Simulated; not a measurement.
# Cl2N2Ti2, HSE06: a self-consistent calculation at fixed positions

Program: an electronic-structure code (development build), plane waves with its own PAW datasets. The cell matches entry 1537490 of the Crystallography Open Database, at 1.019 times its volume per atom.

## Input

Lengths are in Å, energies in eV and positions fractional. Keys for the starting density, mixing and convergence are left out.

```yaml
crystal:
  lattice:
    - [3.96124, 0.0, 0.0]
    - [0.0, 3.27806, 0.0]
    - [0.0, 0.0, 7.851043]
  atoms:
    - { symbol: Cl, position: [0.0, 0.0, 0.33] }
    - { symbol: Cl, position: [0.5, 0.5, 0.67] }
    - { symbol: "N", position: [0.0, 0.0, 0.95] }
    - { symbol: "N", position: [0.5, 0.5, 0.05] }
    - { symbol: Ti, position: [0.0, 0.5, 0.1], spin: 1.0 }
    - { symbol: Ti, position: [0.5, 0.0, 0.9], spin: 1.0 }
kpoints:
  mp_grid: { grid: [3, 3, 1], shift: [0, 0, 0] }
magnetization:
  spin_polarized: true
scf:
  occupations: { method: fermi_dirac }
hamiltonian:
  pseudopotentials: { kind: paw }
  xc: hse06
basis:
  ecutwfc: 420
```

## Result

The hybrid ran on the mesh above. Its free energy and density were then corrected to a 5×6×3 mesh, by adding the change that a PBE run showed between the two meshes.

- Free energy: -7936.0325 eV per cell, -1322.6721 eV per atom (its zero depends on the PAW datasets)
- Valence electrons: 48
- k-points at the start of the run: 4
- Spin: collinear, with every site's spin moment under 0.01 μB

Electrons near each atom are the smooth valence density's integral over a sphere (radii in Å: Cl 1.28, N 1.02, Ti 1.40). The spheres may overlap, only waves up to 11 Å⁻¹ are summed, and the values aren't ionic charges.

| Atom | Electrons |
|---|---|
| Cl 1 | 6.27 |
| Cl 2 | 6.27 |
| N 3 | 5.04 |
| N 4 | 5.04 |
| Ti 5 | 11.46 |
| Ti 6 | 11.46 |

Long-wave Fourier components of the smooth valence density, as its integral over the cell times exp(-iG·r), in electrons:

| h k l | d, Å | Re | Im |
|---|---|---|---|
| 0 0 1 | 7.851 | 20.5 | 0.00 |
| 0 0 2 | 3.925 | 6.90 | 0.00 |
| 1 0 1 | 3.537 | 0.00 | -14.4 |
| 1 0 -1 | 3.537 | 0.00 | 14.4 |
| 0 1 1 | 3.025 | 0.00 | 4.24 |
| 0 1 -1 | 3.025 | 0.00 | -4.24 |
| 1 0 2 | 2.788 | 0.00 | -3.76 |
| 1 0 -2 | 2.788 | 0.00 | 3.76 |
| 0 0 3 | 2.617 | 5.42 | 0.00 |
| 1 1 0 | 2.526 | -1.10 | 0.00 |
| 1 -1 0 | 2.526 | -1.10 | 0.00 |
| 0 1 2 | 2.516 | 0.00 | 19.4 |
| 0 1 -2 | 2.516 | 0.00 | -19.4 |
| 1 1 1 | 2.404 | -6.37 | 0.00 |

This state isn't known to be the ground state. A hybrid can settle in a wrong state on a partly filled d or f shell, so these values are doubtful.
